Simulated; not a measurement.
# Pd4Y2, PBE: a self-consistent calculation at fixed positions

Program: an electronic-structure code (development build), plane waves with its own PAW datasets. The cell is a known structure type with other elements put in, then strained and with its atoms displaced. It was generated, and needn't be a real material.

## Input

Lengths are in Å, energies in eV and positions fractional. Keys for the starting density, mixing and convergence are left out.

```yaml
crystal:
  lattice:
    - [-0.147168, 3.741547, 3.935833]
    - [3.739898, -0.043131, 3.831796]
    - [3.793698, 3.69131, -0.096931]
  atoms:
    - { symbol: Pd, position: [0.628556, 0.636976, 0.632232] }
    - { symbol: Pd, position: [0.107335, 0.646097, 0.622442] }
    - { symbol: Pd, position: [0.630637, 0.625682, 0.136016] }
    - { symbol: Pd, position: [0.629074, 0.112584, 0.614586] }
    - { symbol: "Y", position: [0.005996, 0.99817, 0.001492] }
    - { symbol: "Y", position: [0.236226, 0.256149, 0.243688] }
kpoints:
  mp_grid: { grid: [4, 4, 4], shift: [0.5, 0.0, 0.0] }
magnetization:
  spin_polarized: false
scf:
  occupations: { method: fermi_dirac, width: 0.0193 }
  lower_state_search: "off"
hamiltonian:
  pseudopotentials: { kind: paw }
  xc: pbe
basis:
  ecutwfc: 420
```

## Result

- Free energy: -35593.1423 eV per cell, -5932.1904 eV per atom (its zero depends on the PAW datasets)
- Energy extrapolated to zero smearing: -35593.1394 eV per cell
- Valence electrons: 94
- k-points at the start of the run: 32
- Spin: not polarised

Electrons near each atom are the smooth valence density's integral over a sphere (radii in Å: Pd 1.40, Y 1.40). The spheres may overlap, only waves up to 11 Å⁻¹ are summed, and the values aren't ionic charges.

| Atom | Electrons |
|---|---|
| Pd 1 | 17.45 |
| Pd 2 | 17.40 |
| Pd 3 | 17.39 |
| Pd 4 | 17.44 |
| Y 5 | 8.86 |
| Y 6 | 8.86 |

Long-wave Fourier components of the smooth valence density, as its integral over the cell times exp(-iG·r), in electrons:

| h k l | d, Å | Re | Im |
|---|---|---|---|
| 1 0 0 | 4.541 | -10.7 | 15.2 |
| 0 0 1 | 4.460 | -14.1 | 12.1 |
| 0 1 0 | 4.386 | -10.5 | 16.2 |
| 1 1 1 | 4.318 | -12.3 | -14.9 |
| 1 1 0 | 3.928 | -2.31 | -0.46 |
| 0 1 1 | 3.836 | -4.19 | 0.02 |
| 1 0 1 | 3.737 | -0.61 | -1.27 |
| 1 0 -1 | 2.818 | 9.64 | -2.06 |
| 1 -1 0 | 2.710 | 9.46 | -0.90 |
| 2 1 1 | 2.709 | 9.09 | 0.54 |
| 0 1 -1 | 2.706 | 9.00 | -2.96 |
| 1 2 1 | 2.676 | 9.23 | -2.30 |
| 1 1 2 | 2.644 | 8.95 | 6.17 |
| 2 1 0 | 2.393 | 17.4 | 15.9 |

This state isn't known to be the ground state.
